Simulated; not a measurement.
# Rb2Fe6Pb, a composed functional: a self-consistent calculation at fixed positions

Program: an electronic-structure code (development build), plane waves with its own PAW datasets. The cell is a known structure type with other elements put in, at an estimated volume. It was generated, and needn't be a real material.

## Input

Lengths are in Å, energies in eV and positions fractional. Keys for the starting density, mixing and convergence are left out.

```yaml
crystal:
  lattice:
    - [0.0, 4.44135709, 4.44135709]
    - [4.44135709, 0.0, 4.44135709]
    - [4.44135709, 4.44135709, 0.0]
  atoms:
    - { symbol: Rb, position: [0.25, 0.25, 0.25] }
    - { symbol: Rb, position: [0.75, 0.75, 0.75] }
    - { symbol: Fe, position: [0.76, 0.24, 0.24] }
    - { symbol: Fe, position: [0.24, 0.76, 0.24] }
    - { symbol: Fe, position: [0.24, 0.76, 0.76] }
    - { symbol: Fe, position: [0.76, 0.24, 0.76] }
    - { symbol: Fe, position: [0.24, 0.24, 0.76] }
    - { symbol: Fe, position: [0.76, 0.76, 0.24] }
    - { symbol: Pb, position: [0.0, 0.0, 0.0] }
kpoints:
  mp_grid: { grid: [4, 4, 4], shift: [0.0, 0.0, 0.0] }
magnetization:
  spin_polarized: false
scf:
  occupations: { method: tetrahedron }
  lower_state_search: "off"
hamiltonian:
  pseudopotentials: { kind: paw }
  xc: { exchange: { pbe: 0.29, rpbe: 0.71 }, correlation: pbe }
basis:
  ecutwfc: 420
```

## Result

- Free energy: -45336.3546 eV per cell, -5037.3727 eV per atom (its zero depends on the PAW datasets)
- Valence electrons: 128
- k-points at the start of the run: 8
- Spin: not polarised

Electrons near each atom are the smooth valence density's integral over a sphere (radii in Å: Rb 1.40, Fe 1.40, Pb 1.40). The spheres may overlap, only waves up to 11 Å⁻¹ are summed, and the values aren't ionic charges.

| Atom | Electrons |
|---|---|
| Rb 1 | 7.66 |
| Rb 2 | 7.66 |
| Fe 3 | 15.68 |
| Fe 4 | 15.68 |
| Fe 5 | 15.68 |
| Fe 6 | 15.68 |
| Fe 7 | 15.68 |
| Fe 8 | 15.68 |
| Pb 9 | 13.92 |

Long-wave Fourier components of the smooth valence density, as its integral over the cell times exp(-iG·r), in electrons:

| h k l | d, Å | Re | Im |
|---|---|---|---|
| 0 0 1 | 5.128 | 16.4 | 0.00 |
| 0 1 0 | 5.128 | 16.4 | 0.00 |
| 1 0 0 | 5.128 | 16.4 | 0.00 |
| 1 1 1 | 5.128 | 16.4 | 0.00 |
| 0 1 1 | 4.441 | 25.4 | 0.00 |
| 1 0 1 | 4.441 | 25.4 | 0.00 |
| 1 1 0 | 4.441 | 25.4 | 0.00 |
| 0 1 -1 | 3.140 | -6.37 | 0.00 |
| 1 0 -1 | 3.140 | -6.37 | 0.00 |
| 1 1 2 | 3.140 | -6.37 | 0.00 |
| 1 2 1 | 3.140 | -6.37 | 0.00 |
| 1 -1 0 | 3.140 | -6.37 | 0.00 |
| 2 1 1 | 3.140 | -6.37 | 0.00 |
| 0 1 2 | 2.678 | 5.10 | 0.00 |

This state isn't known to be the ground state.
